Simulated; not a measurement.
# Tl4Pb2Hf2S8, PBE: a self-consistent calculation at fixed positions

Program: an electronic-structure code (development build), plane waves with its own PAW datasets. The cell is a slab in vacuum. It was generated, and needn't be a real material.

## Input

Lengths are in Å, energies in eV and positions fractional. Keys for the starting density, mixing and convergence are left out.

```yaml
crystal:
  lattice:
    - [8.787834, 0.0, 0.0]
    - [1.936661, 6.476124, 0.0]
    - [0.0, 0.0, 17.93419]
  atoms:
    - { symbol: Tl, position: [0.702914, 0.722809, 0.170939] }
    - { symbol: Tl, position: [0.969817, 0.587734, 0.376681] }
    - { symbol: Tl, position: [0.583862, 0.206203, 0.071017] }
    - { symbol: Tl, position: [0.826455, 0.184779, 0.273851] }
    - { symbol: Pb, position: [0.444898, 0.620094, 0.37752] }
    - { symbol: Pb, position: [0.340824, 0.140592, 0.273856] }
    - { symbol: Hf, position: [0.206903, 0.699621, 0.165001] }
    - { symbol: Hf, position: [0.079958, 0.214197, 0.066095] }
    - { symbol: S, position: [0.348685, 0.956105, 0.12595] }
    - { symbol: S, position: [0.069388, 0.435684, 0.207529] }
    - { symbol: S, position: [0.940566, 0.973191, 0.122043] }
    - { symbol: S, position: [0.252191, 0.475806, 0.038819] }
    - { symbol: S, position: [0.483897, 0.431748, 0.216079] }
    - { symbol: S, position: [0.171296, 0.83523, 0.294973] }
    - { symbol: S, position: [0.833273, 0.447903, 0.029126] }
    - { symbol: S, position: [0.641401, 0.912832, 0.348194] }
kpoints:
  mp_grid: { grid: [2, 3, 1], shift: [0.0, 0.0, 0.0] }
magnetization:
  spin_polarized: false
scf:
  occupations: { method: fermi_dirac }
  lower_state_search: "off"
hamiltonian:
  pseudopotentials: { kind: paw }
  xc: pbe
basis:
  ecutwfc: 420
```

## Result

- Free energy: -108258.5771 eV per cell, -6766.1611 eV per atom (its zero depends on the PAW datasets)
- Energy extrapolated to zero smearing: -108258.5590 eV per cell
- Valence electrons: 180
- k-points at the start of the run: 4
- Spin: not polarised

Electrons near each atom are the smooth valence density's integral over a sphere (radii in Å: Tl 1.40, Pb 1.40, Hf 1.40, S 1.32). The spheres may overlap, only waves up to 11 Å⁻¹ are summed, and the values aren't ionic charges.

| Atom | Electrons |
|---|---|
| Tl 1 | 11.15 |
| Tl 2 | 11.12 |
| Tl 3 | 11.15 |
| Tl 4 | 11.13 |
| Pb 5 | 11.79 |
| Pb 6 | 11.87 |
| Hf 7 | 23.85 |
| Hf 8 | 23.79 |
| S 9 | 5.35 |
| S 10 | 5.29 |
| S 11 | 5.34 |
| S 12 | 5.24 |
| S 13 | 5.23 |
| S 14 | 5.32 |
| S 15 | 5.27 |
| S 16 | 5.10 |

Long-wave Fourier components of the smooth valence density, as its integral over the cell times exp(-iG·r), in electrons:

| h k l | d, Å | Re | Im |
|---|---|---|---|
| 0 0 1 | 17.934 | 49.0 | -126 |
| 0 0 2 | 8.967 | -23.4 | -39.4 |
| 1 0 0 | 8.419 | 15.7 | -26.6 |
| 1 0 1 | 7.621 | -2.18 | -20.5 |
| 1 0 -1 | 7.621 | 37.7 | -8.32 |
| 0 1 0 | 6.476 | -9.54 | -2.85 |
| 1 0 2 | 6.138 | -8.78 | -9.92 |
| 1 0 -2 | 6.138 | 28.2 | 21.4 |
| 0 1 1 | 6.091 | 14.2 | -21.6 |
| 0 1 -1 | 6.091 | -3.47 | -28.2 |
| 1 1 0 | 6.037 | 6.00 | -4.36 |
| 0 0 3 | 5.978 | 4.09 | -32.0 |
| 1 1 1 | 5.721 | 4.90 | -15.2 |
| 1 1 -1 | 5.721 | 0.59 | 0.47 |

This state isn't known to be the ground state.
